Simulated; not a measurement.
# CaIr2As2, a composed functional: a self-consistent calculation at fixed positions

Program: an electronic-structure code (development build), plane waves with its own PAW datasets. The cell is a known structure type with other elements put in, then strained and with its atoms displaced. It was generated, and needn't be a real material.

## Input

Lengths are in Å, energies in eV and positions fractional. Keys for the starting density, mixing and convergence are left out.

```yaml
crystal:
  lattice:
    - [2.134723, 3.691577, -0.012944]
    - [-2.10459, 3.674179, 0.00346]
    - [-0.026949, -0.008995, 6.887703]
  atoms:
    - { symbol: Ca, position: [0.011519, 0.018716, 0.011377], spin: 0.0 }
    - { symbol: Ir, position: [0.328067, 0.342181, 0.634057], spin: 1.0 }
    - { symbol: Ir, position: [0.655035, 0.675102, 0.367536], spin: -1.0 }
    - { symbol: As, position: [0.315167, 0.334756, 0.252132], spin: 0.0 }
    - { symbol: As, position: [0.643353, 0.70823, 0.741259], spin: 0.0 }
kpoints:
  mp_grid: { grid: [5, 5, 3], shift: [0, 0, 0] }
magnetization:
  spin_polarized: true
scf:
  occupations: { method: gaussian, width: 0.0605 }
hamiltonian:
  pseudopotentials: { kind: paw }
  xc:
    exchange: pbe
    correlation: pbe
    exx: { coeff: 0.273, omega: 0.266 }
basis:
  ecutwfc: 420
```

## Result

- Free energy: -35408.4888 eV per cell, -7081.6978 eV per atom (its zero depends on the PAW datasets)
- Energy extrapolated to zero smearing: -35408.4867 eV per cell
- Valence electrons: 74
- k-points at the start of the run: 38
- Spin: collinear, with every site's spin moment under 0.01 μB

Electrons near each atom are the smooth valence density's integral over a sphere (radii in Å: Ca 1.40, Ir 1.40, As 1.40). The spheres may overlap, only waves up to 11 Å⁻¹ are summed, and the values aren't ionic charges.

| Atom | Electrons |
|---|---|
| Ca 1 | 8.42 |
| Ir 2 | 15.88 |
| Ir 3 | 15.88 |
| As 4 | 14.19 |
| As 5 | 14.21 |

Long-wave Fourier components of the smooth valence density, as its integral over the cell times exp(-iG·r), in electrons:

| h k l | d, Å | Re | Im |
|---|---|---|---|
| 0 0 1 | 6.888 | -12.8 | -0.54 |
| 1 0 0 | 3.687 | -17.2 | -2.64 |
| 1 1 0 | 3.683 | -18.3 | -1.16 |
| 0 1 0 | 3.661 | -13.9 | 1.02 |
| 0 0 2 | 3.444 | -18.0 | -1.78 |
| 1 0 -1 | 3.262 | 17.9 | 1.62 |
| 1 1 -1 | 3.251 | 10.2 | -0.20 |
| 1 1 1 | 3.244 | 15.9 | -1.21 |
| 0 1 1 | 3.240 | 7.69 | -0.17 |
| 1 0 1 | 3.240 | 9.33 | -2.53 |
| 0 1 -1 | 3.225 | 18.5 | -2.98 |
| 1 0 -2 | 2.527 | 27.5 | 1.98 |
| 1 1 -2 | 2.519 | 2.77 | -0.87 |
| 0 1 2 | 2.515 | -0.70 | -1.13 |

This state isn't known to be the ground state.
